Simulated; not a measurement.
# Ti6C4Si2, a composed functional: a self-consistent calculation at fixed positions

Program: an electronic-structure code (development build), plane waves with its own PAW datasets. The cell is a known structure type with other elements put in, at an estimated volume. It was generated, and needn't be a real material.

## Input

Lengths are in Å, energies in eV and positions fractional. Keys for the starting density, mixing and convergence are left out.

```yaml
crystal:
  lattice:
    - [1.533903, 2.656798, 0.0]
    - [-1.533903, 2.656798, 0.0]
    - [0.0, 0.0, 18.704428]
  atoms:
    - { symbol: Ti, position: [0.0, 0.0, 0.0] }
    - { symbol: Ti, position: [0.0, 0.0, 0.5] }
    - { symbol: C, position: [0.3333, 0.3334, 0.5701] }
    - { symbol: C, position: [0.6666, 0.6667, 0.0701] }
    - { symbol: C, position: [0.3333, 0.3334, 0.9299] }
    - { symbol: C, position: [0.6667, 0.6667, 0.4299] }
    - { symbol: Ti, position: [0.3333, 0.3334, 0.129] }
    - { symbol: Ti, position: [0.6666, 0.6667, 0.629] }
    - { symbol: Ti, position: [0.3333, 0.3334, 0.371] }
    - { symbol: Ti, position: [0.6667, 0.6667, 0.871] }
    - { symbol: Si, position: [0.0, 0.0, 0.25] }
    - { symbol: Si, position: [0.0, 0.0, 0.75] }
kpoints:
  mp_grid: { grid: [7, 7, 1], shift: [0.0, 0.0, 0.5] }
magnetization:
  spin_polarized: false
scf:
  occupations: { method: fermi_dirac, width: 0.0197 }
  lower_state_search: "off"
hamiltonian:
  pseudopotentials: { kind: paw }
  xc: { exchange: r2scan, correlation: pbe }
basis:
  ecutwfc: 500
```

## Result

- Free energy: -17321.3131 eV per cell, -1443.4428 eV per atom (its zero depends on the PAW datasets)
- Energy extrapolated to zero smearing: -17321.3069 eV per cell
- Valence electrons: 96
- k-points at the start of the run: 16
- Spin: not polarised

Electrons near each atom are the smooth valence density's integral over a sphere (radii in Å: Ti 1.40, C 1.06, Si 1.40). The spheres may overlap, only waves up to 11 Å⁻¹ are summed, and the values aren't ionic charges.

| Atom | Electrons |
|---|---|
| Ti 1 | 11.38 |
| Ti 2 | 11.38 |
| C 3 | 4.04 |
| C 4 | 4.04 |
| C 5 | 4.04 |
| C 6 | 4.04 |
| Ti 7 | 11.27 |
| Ti 8 | 11.27 |
| Ti 9 | 11.27 |
| Ti 10 | 11.27 |
| Si 11 | 3.14 |
| Si 12 | 3.14 |

Long-wave Fourier components of the smooth valence density, as its integral over the cell times exp(-iG·r), in electrons:

| h k l | d, Å | Re | Im |
|---|---|---|---|
| 0 0 2 | 9.352 | 23.0 | 0.00 |
| 0 0 4 | 4.676 | -16.6 | 0.00 |
| 0 0 6 | 3.117 | 8.14 | 0.00 |
| 1 1 0 | 2.657 | -2.82 | 0.00 |
| 1 0 0 | 2.657 | -2.82 | 0.00 |
| 0 1 0 | 2.657 | -2.83 | 0.01 |
| 1 1 1 | 2.630 | 13.1 | 0.00 |
| 1 1 -1 | 2.630 | -13.1 | 0.00 |
| 1 0 1 | 2.630 | -13.1 | 0.00 |
| 1 0 -1 | 2.630 | 13.1 | 0.00 |
| 0 1 1 | 2.630 | -13.1 | 0.00 |
| 0 1 -1 | 2.630 | 13.1 | 0.00 |
| 1 1 2 | 2.556 | 9.47 | 0.00 |
| 1 1 -2 | 2.556 | 9.47 | 0.00 |

This state isn't known to be the ground state.
